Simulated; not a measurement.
# Dy2N2, r2SCAN +U: a self-consistent calculation at fixed positions

Program: an electronic-structure code (development build), plane waves with its own PAW datasets. The cell is a known structure type with other elements put in, at an estimated volume. It was generated, and needn't be a real material.

## Input

Lengths are in Å, energies in eV and positions fractional. Keys for the starting density, mixing and convergence are left out.

```yaml
crystal:
  lattice:
    - [4.73839131, 2.36919565, 2.36919565]
    - [2.36919565, 4.73839131, 2.36919565]
    - [2.36919565, 2.36919565, 4.73839131]
  symmetry: { detect: false, time_reversal: true }
  atoms:
    - { symbol: Dy, position: [0.0, 0.0, 0.0], spin: 5.0 }
    - { symbol: Dy, position: [0.5, 0.5, 0.5], spin: 5.0 }
    - { symbol: "N", position: [0.25, 0.25, 0.25] }
    - { symbol: "N", position: [0.75, 0.75, 0.75] }
kpoints:
  mp_grid: { grid: [6, 6, 6], shift: [0.5, 0.5, 0.5] }
magnetization:
  spin_polarized: true
scf:
  occupations: { method: fermi_dirac, width: 0.0138 }
hamiltonian:
  pseudopotentials: { kind: paw }
  xc: r2scan
  hubbard:
    projectors: all-electron-ortho-atomic
    sites: [{ species: Dy, l: f, u_eff: 5.7 }]
basis:
  ecutwfc: 500
```

## Result

- Free energy: -22012.6057 eV per cell, -5503.1514 eV per atom (its zero depends on the PAW datasets)
- Energy extrapolated to zero smearing: -22012.6055 eV per cell
- Valence electrons: 50
- k-points at the start of the run: 108
- Spin: collinear
- Total spin moment of the cell: about 10.0 μB

Electrons near each atom are the smooth valence density's integral over a sphere (radii in Å: Dy 1.40, N 1.02). The spheres may overlap, only waves up to 11 Å⁻¹ are summed, and the values aren't ionic charges. The spin moments are the program's own, from other spheres that don't overlap.

| Atom | Electrons | Spin moment, μB |
|---|---|---|
| Dy 1 | 18.07 | 4.97 |
| Dy 2 | 18.07 | 4.97 |
| N 3 | 4.98 | -0.09 |
| N 4 | 4.98 | -0.09 |

Long-wave Fourier components of the smooth valence density, as its integral over the cell times exp(-iG·r), in electrons:

| h k l | d, Å | Re | Im |
|---|---|---|---|
| 1 1 0 | 2.736 | 16.9 | 0.00 |
| 0 1 1 | 2.736 | 16.9 | 0.00 |
| 1 0 1 | 2.736 | 16.9 | 0.00 |
| 2 2 2 | 2.736 | 16.9 | 0.00 |
| 1 2 1 | 2.369 | 26.2 | 0.00 |
| 2 1 1 | 2.369 | 26.2 | 0.00 |
| 1 1 2 | 2.369 | 26.2 | 0.00 |
| 1 2 2 | 2.174 | -0.03 | 0.00 |
| 2 1 2 | 2.174 | 0.03 | 0.00 |
| 1 -1 0 | 1.675 | 15.9 | 0.00 |
| 0 1 -1 | 1.675 | 15.9 | 0.00 |
| 1 0 -1 | 1.675 | 15.9 | 0.00 |
| 3 3 2 | 1.675 | 15.9 | 0.00 |
| 2 3 3 | 1.675 | 15.9 | 0.00 |

This state isn't known to be the ground state. An open f shell has many self-consistent states, and a run often ends in a higher one.
